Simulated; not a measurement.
# PdNaO2, a composed functional: a self-consistent calculation at fixed positions

Program: an electronic-structure code (development build), plane waves with its own PAW datasets. The cell is a known structure type with other elements put in, then strained and with its atoms displaced. It was generated, and needn't be a real material.

## Input

Lengths are in Å, energies in eV and positions fractional. Keys for the starting density, mixing and convergence are left out.

```yaml
crystal:
  lattice:
    - [1.489931, 2.57324, -0.001501]
    - [-1.482725, 2.56908, -0.000533]
    - [-0.004163, -1.716242, 5.417329]
  atoms:
    - { symbol: Pd, position: [0.475882, 0.505803, 0.491442] }
    - { symbol: Na, position: [0.010456, 0.016203, 0.010626] }
    - { symbol: O, position: [0.209758, 0.258482, 0.711621] }
    - { symbol: O, position: [0.792453, 0.767121, 0.299647] }
kpoints:
  mp_grid: { grid: [7, 7, 4], shift: [0.5, 0.0, 0.0] }
magnetization:
  spin_polarized: false
scf:
  occupations: { method: fermi_dirac, width: 0.0586 }
  lower_state_search: "off"
hamiltonian:
  pseudopotentials: { kind: paw }
  xc: { exchange: r2scan, correlation: pbe }
basis:
  ecutwfc: 500
```

## Result

- Free energy: -9609.2164 eV per cell, -2402.3041 eV per atom (its zero depends on the PAW datasets)
- Energy extrapolated to zero smearing: -9609.1954 eV per cell
- Valence electrons: 39
- k-points at the start of the run: 99
- Spin: not polarised

Electrons near each atom are the smooth valence density's integral over a sphere (radii in Å: Pd 1.40, Na 1.40, O 0.95). The spheres may overlap, only waves up to 11 Å⁻¹ are summed, and the values aren't ionic charges.

| Atom | Electrons |
|---|---|
| Pd 1 | 17.88 |
| Na 2 | 8.56 |
| O 3 | 5.70 |
| O 4 | 5.80 |

Long-wave Fourier components of the smooth valence density, as its integral over the cell times exp(-iG·r), in electrons:

| h k l | d, Å | Re | Im |
|---|---|---|---|
| 0 0 1 | 5.417 | -10.5 | -1.23 |
| 0 0 2 | 2.708 | 9.68 | 0.80 |
| 1 0 0 | 2.545 | -1.68 | -1.91 |
| 1 1 -1 | 2.540 | -3.86 | -1.22 |
| 0 1 0 | 2.539 | -3.59 | -0.27 |
| 1 0 -1 | 2.457 | 8.00 | 0.73 |
| 1 1 0 | 2.451 | 8.21 | 0.74 |
| 0 1 -1 | 2.451 | 8.22 | -0.75 |
| 1 0 1 | 2.175 | 19.7 | 0.72 |
| 1 1 -2 | 2.173 | 20.5 | -0.25 |
| 0 1 1 | 2.172 | 20.3 | -1.53 |
| 1 0 -2 | 2.020 | -0.46 | 0.13 |
| 0 1 -2 | 2.016 | 0.92 | 1.21 |
| 1 1 1 | 2.016 | 0.98 | -2.91 |

This state isn't known to be the ground state.
